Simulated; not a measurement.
# La2Al8Co2, PBE: a self-consistent calculation at fixed positions

Program: an electronic-structure code (development build), plane waves with its own PAW datasets. The cell is a slab in vacuum. It was generated, and needn't be a real material.

## Input

Lengths are in Å, energies in eV and positions fractional. Keys for the starting density, mixing and convergence are left out.

```yaml
crystal:
  lattice:
    - [7.185858, 0.0, 0.0]
    - [0.017419, 7.872393, 0.0]
    - [0.0, 0.0, 15.982485]
  atoms:
    - { symbol: La, position: [0.389507, 0.245862, 0.066809] }
    - { symbol: La, position: [0.606024, 0.743733, 0.061997] }
    - { symbol: Al, position: [0.997253, 0.998799, 0.062672] }
    - { symbol: Al, position: [0.000392, 0.503268, 0.065137] }
    - { symbol: Al, position: [0.018385, 0.250073, 0.193053] }
    - { symbol: Al, position: [0.977439, 0.754146, 0.194662] }
    - { symbol: Co, position: [0.817391, 0.250312, 0.065406] }
    - { symbol: Co, position: [0.19289, 0.758426, 0.063904] }
    - { symbol: Al, position: [0.709924, 0.058231, 0.194303] }
    - { symbol: Al, position: [0.707066, 0.443846, 0.199174] }
    - { symbol: Al, position: [0.301565, 0.565496, 0.193145] }
    - { symbol: Al, position: [0.287692, 0.94575, 0.196026] }
kpoints:
  mp_grid: { grid: [3, 3, 1], shift: [0.0, 0.0, 0.0] }
magnetization:
  spin_polarized: false
scf:
  occupations: { method: fermi_dirac }
  lower_state_search: "off"
hamiltonian:
  pseudopotentials: { kind: paw }
  xc: pbe
basis:
  ecutwfc: 420
```

## Result

- Free energy: -27047.6400 eV per cell, -2253.9700 eV per atom (its zero depends on the PAW datasets)
- Energy extrapolated to zero smearing: -27047.4709 eV per cell
- Valence electrons: 80
- k-points at the start of the run: 5
- Spin: not polarised

Electrons near each atom are the smooth valence density's integral over a sphere (radii in Å: La 1.40, Al 1.40, Co 1.39). The spheres may overlap, only waves up to 11 Å⁻¹ are summed, and the values aren't ionic charges.

| Atom | Electrons |
|---|---|
| La 1 | 8.17 |
| La 2 | 8.17 |
| Al 3 | 2.10 |
| Al 4 | 2.05 |
| Al 5 | 1.96 |
| Al 6 | 1.92 |
| Co 7 | 16.59 |
| Co 8 | 16.58 |
| Al 9 | 1.84 |
| Al 10 | 1.81 |
| Al 11 | 1.84 |
| Al 12 | 1.85 |

Long-wave Fourier components of the smooth valence density, as the integral over the cell of the density times exp(-iG·r), in electrons:

| h k l | d, Å | Re | Im |
|---|---|---|---|
| 0 0 1 | 15.982 | 61.1 | -39.9 |
| 0 0 2 | 7.991 | 27.4 | -49.7 |
| 0 1 0 | 7.872 | 0.83 | 0.10 |
| 1 0 0 | 7.186 | 5.37 | -0.49 |
| 0 1 1 | 7.062 | 0.42 | -0.13 |
| 0 1 -1 | 7.062 | 1.03 | 0.56 |
| 1 0 1 | 6.554 | 3.69 | -3.49 |
| 1 0 -1 | 6.554 | 3.98 | 2.43 |
| 0 1 -2 | 5.608 | 0.94 | 1.10 |
| 1 0 2 | 5.343 | 1.00 | -3.86 |
| 1 0 -2 | 5.343 | 1.83 | 2.94 |
| 0 0 3 | 5.327 | 7.66 | -41.5 |
| 1 1 0 | 5.313 | 21.6 | -2.21 |
| 1 -1 0 | 5.301 | -20.5 | -0.09 |

This state isn't known to be the ground state. Spin polarisation was switched off, and a magnetic state may lie much lower.
